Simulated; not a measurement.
# NaMn2Se2, r2SCAN: a self-consistent calculation at fixed positions

Program: an electronic-structure code (development build), plane waves with its own PAW datasets. The cell is a known structure type with other elements put in, at an estimated volume. It was generated, and needn't be a real material.

## Input

Lengths are in Å, energies in eV and positions fractional. Keys for the starting density, mixing and convergence are left out.

```yaml
crystal:
  lattice:
    - [-2.693183, 2.706521, 0.0]
    - [2.693183, 0.0, 6.498603]
    - [2.693183, 2.706521, 0.0]
  atoms:
    - { symbol: Na, position: [0.5, 0.0, 0.5] }
    - { symbol: Mn, position: [0.25, 0.5, 0.25] }
    - { symbol: Mn, position: [0.75, 0.5, 0.75] }
    - { symbol: Se, position: [0.1428, 0.2856, 0.8572] }
    - { symbol: Se, position: [0.8572, 0.7144, 0.1428] }
kpoints:
  mp_grid: { grid: [5, 3, 5], shift: [0.0, 0.0, 0.0] }
magnetization:
  spin_polarized: false
scf:
  occupations: { method: fermi_dirac }
  lower_state_search: "off"
hamiltonian:
  pseudopotentials: { kind: paw }
  xc: r2scan
basis:
  ecutwfc: 500
```

## Result

- Free energy: -20253.9810 eV per cell, -4050.7962 eV per atom (its zero depends on the PAW datasets)
- Energy extrapolated to zero smearing: -20253.8991 eV per cell
- Valence electrons: 71
- k-points at the start of the run: 24
- Spin: not polarised

Electrons near each atom are the smooth valence density's integral over a sphere (radii in Å: Na 1.40, Mn 1.40, Se 1.40). The spheres may overlap, only waves up to 11 Å⁻¹ are summed, and the values aren't ionic charges.

| Atom | Electrons |
|---|---|
| Na 1 | 8.15 |
| Mn 2 | 14.90 |
| Mn 3 | 14.90 |
| Se 4 | 15.41 |
| Se 5 | 15.41 |

Long-wave Fourier components of the smooth valence density, as its integral over the cell times exp(-iG·r), in electrons:

| h k l | d, Å | Re | Im |
|---|---|---|---|
| 0 1 0 | 6.499 | -25.8 | 0.00 |
| 0 0 1 | 3.663 | 8.12 | 0.00 |
| 0 1 1 | 3.663 | 8.12 | 0.00 |
| 1 0 0 | 3.663 | 8.12 | 0.00 |
| 1 -1 0 | 3.663 | 8.12 | 0.00 |
| 0 2 0 | 3.249 | 8.01 | 0.00 |
| 0 1 -1 | 2.865 | -25.4 | 0.00 |
| 0 2 1 | 2.865 | -25.4 | 0.00 |
| 1 1 0 | 2.865 | -25.4 | 0.00 |
| 1 -2 0 | 2.865 | -25.4 | 0.00 |
| 1 0 1 | 2.707 | 7.21 | 0.00 |
| 1 -1 -1 | 2.693 | 7.19 | 0.00 |
| 1 1 1 | 2.498 | 20.3 | 0.00 |
| 1 -1 1 | 2.498 | 20.3 | 0.00 |

This state isn't known to be the ground state.
